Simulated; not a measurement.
# Pd2PrBrO4, a composed functional: a self-consistent calculation at fixed positions

Program: an electronic-structure code (development build), plane waves with its own PAW datasets. The cell is a known structure type with other elements put in, at an estimated volume. It was generated, and needn't be a real material.

## Input

Lengths are in Å, energies in eV and positions fractional. Keys for the starting density, mixing and convergence are left out.

```yaml
crystal:
  lattice:
    - [3.630907, 0.0, 0.0]
    - [0.0, 3.630907, 0.0]
    - [0.0, 0.0, 8.512229]
  atoms:
    - { symbol: Pd, position: [0.5, 0.5, 0.7234] }
    - { symbol: Pd, position: [0.5, 0.5, 0.2766] }
    - { symbol: Pr, position: [0.0, 0.0, 0.0] }
    - { symbol: Br, position: [0.0, 0.0, 0.5] }
    - { symbol: O, position: [0.5, 0.0, 0.84] }
    - { symbol: O, position: [0.0, 0.5, 0.84] }
    - { symbol: O, position: [0.5, 0.0, 0.16] }
    - { symbol: O, position: [0.0, 0.5, 0.16] }
kpoints:
  mp_grid: { grid: [5, 5, 2], shift: [0.0, 0.0, 0.5] }
magnetization:
  spin_polarized: false
scf:
  occupations: { method: cold, width: 0.0323 }
  lower_state_search: standard
hamiltonian:
  pseudopotentials: { kind: paw }
  xc: { exchange: r2scan, correlation: pbe }
basis:
  ecutwfc: 500
```

## Result

- Free energy: -25983.2794 eV per cell, -3247.9099 eV per atom (its zero depends on the PAW datasets)
- Energy extrapolated to zero smearing: -25983.2796 eV per cell
- Valence electrons: 80
- k-points at the start of the run: 6
- Spin: not polarised

Electrons near each atom are the smooth valence density's integral over a sphere (radii in Å: Pd 1.40, Pr 1.40, Br 1.40, O 0.95). The spheres may overlap, only waves up to 11 Å⁻¹ are summed, and the values aren't ionic charges.

| Atom | Electrons |
|---|---|
| Pd 1 | 17.27 |
| Pd 2 | 17.27 |
| Pr 3 | 10.70 |
| Br 4 | 6.07 |
| O 5 | 5.72 |
| O 6 | 5.72 |
| O 7 | 5.72 |
| O 8 | 5.72 |

Long-wave Fourier components of the smooth valence density, as its integral over the cell times exp(-iG·r), in electrons:

| h k l | d, Å | Re | Im |
|---|---|---|---|
| 0 0 1 | 8.512 | 11.9 | 0.00 |
| 0 0 2 | 4.256 | -23.0 | 0.00 |
| 0 1 0 | 3.631 | -15.2 | 0.00 |
| 1 0 0 | 3.631 | -15.2 | 0.00 |
| 0 1 1 | 3.340 | 7.09 | 0.00 |
| 0 1 -1 | 3.340 | 7.09 | 0.00 |
| 1 0 1 | 3.340 | 7.09 | 0.00 |
| 1 0 -1 | 3.340 | 7.09 | 0.00 |
| 0 0 3 | 2.837 | -4.10 | 0.00 |
| 0 1 2 | 2.762 | 27.7 | 0.00 |
| 0 1 -2 | 2.762 | 27.7 | 0.00 |
| 1 0 2 | 2.762 | 27.7 | 0.00 |
| 1 0 -2 | 2.762 | 27.7 | 0.00 |
| 1 1 0 | 2.567 | 10.6 | 0.00 |

This state isn't known to be the ground state.
